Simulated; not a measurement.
# SSe, a composed functional: a self-consistent calculation at fixed positions

Program: an electronic-structure code (development build), plane waves with its own PAW datasets. The cell is a known structure type with other elements put in, at an estimated volume. It was generated, and needn't be a real material.

## Input

Lengths are in Å, energies in eV and positions fractional. Keys for the starting density, mixing and convergence are left out.

```yaml
crystal:
  lattice:
    - [0.0, 2.819336, 2.819336]
    - [2.819336, 0.0, 2.819336]
    - [2.819336, 2.819336, 0.0]
  atoms:
    - { symbol: S, position: [0.0, 0.0, 0.0] }
    - { symbol: Se, position: [0.5, 0.5, 0.5] }
kpoints:
  mp_grid: { grid: [6, 6, 6], shift: [0.0, 0.0, 0.0] }
magnetization:
  spin_polarized: false
scf:
  occupations: { method: fermi_dirac, width: 0.0476 }
  lower_state_search: "off"
hamiltonian:
  pseudopotentials: { kind: paw }
  xc: { exchange: r2scan, correlation: pbe }
basis:
  ecutwfc: 500
```

## Result

- Free energy: -6382.0974 eV per cell, -3191.0487 eV per atom (its zero depends on the PAW datasets)
- Energy extrapolated to zero smearing: -6382.0933 eV per cell
- Valence electrons: 22
- k-points at the start of the run: 16
- Spin: not polarised

Electrons near each atom are the smooth valence density's integral over a sphere (radii in Å: S 1.32, Se 1.40). The spheres may overlap, only waves up to 11 Å⁻¹ are summed, and the values aren't ionic charges.

| Atom | Electrons |
|---|---|
| S 1 | 4.96 |
| Se 2 | 14.59 |

Long-wave Fourier components of the smooth valence density, as its integral over the cell times exp(-iG·r), in electrons:

| h k l | d, Å | Re | Im |
|---|---|---|---|
| 0 0 1 | 3.256 | -8.45 | 0.00 |
| 0 1 0 | 3.256 | -8.45 | 0.00 |
| 1 0 0 | 3.256 | -8.45 | 0.00 |
| 1 1 1 | 3.256 | -8.45 | 0.00 |
| 0 1 1 | 2.819 | 12.6 | 0.00 |
| 1 0 1 | 2.819 | 12.6 | 0.00 |
| 1 1 0 | 2.819 | 12.6 | 0.00 |
| 0 1 -1 | 1.994 | 8.46 | 0.00 |
| 1 0 -1 | 1.994 | 8.46 | 0.00 |
| 1 1 2 | 1.994 | 8.46 | 0.00 |
| 1 2 1 | 1.994 | 8.46 | 0.00 |
| 1 -1 0 | 1.994 | 8.46 | 0.00 |
| 2 1 1 | 1.994 | 8.46 | 0.00 |
| 1 1 -1 | 1.700 | -6.31 | 0.00 |

This state isn't known to be the ground state.
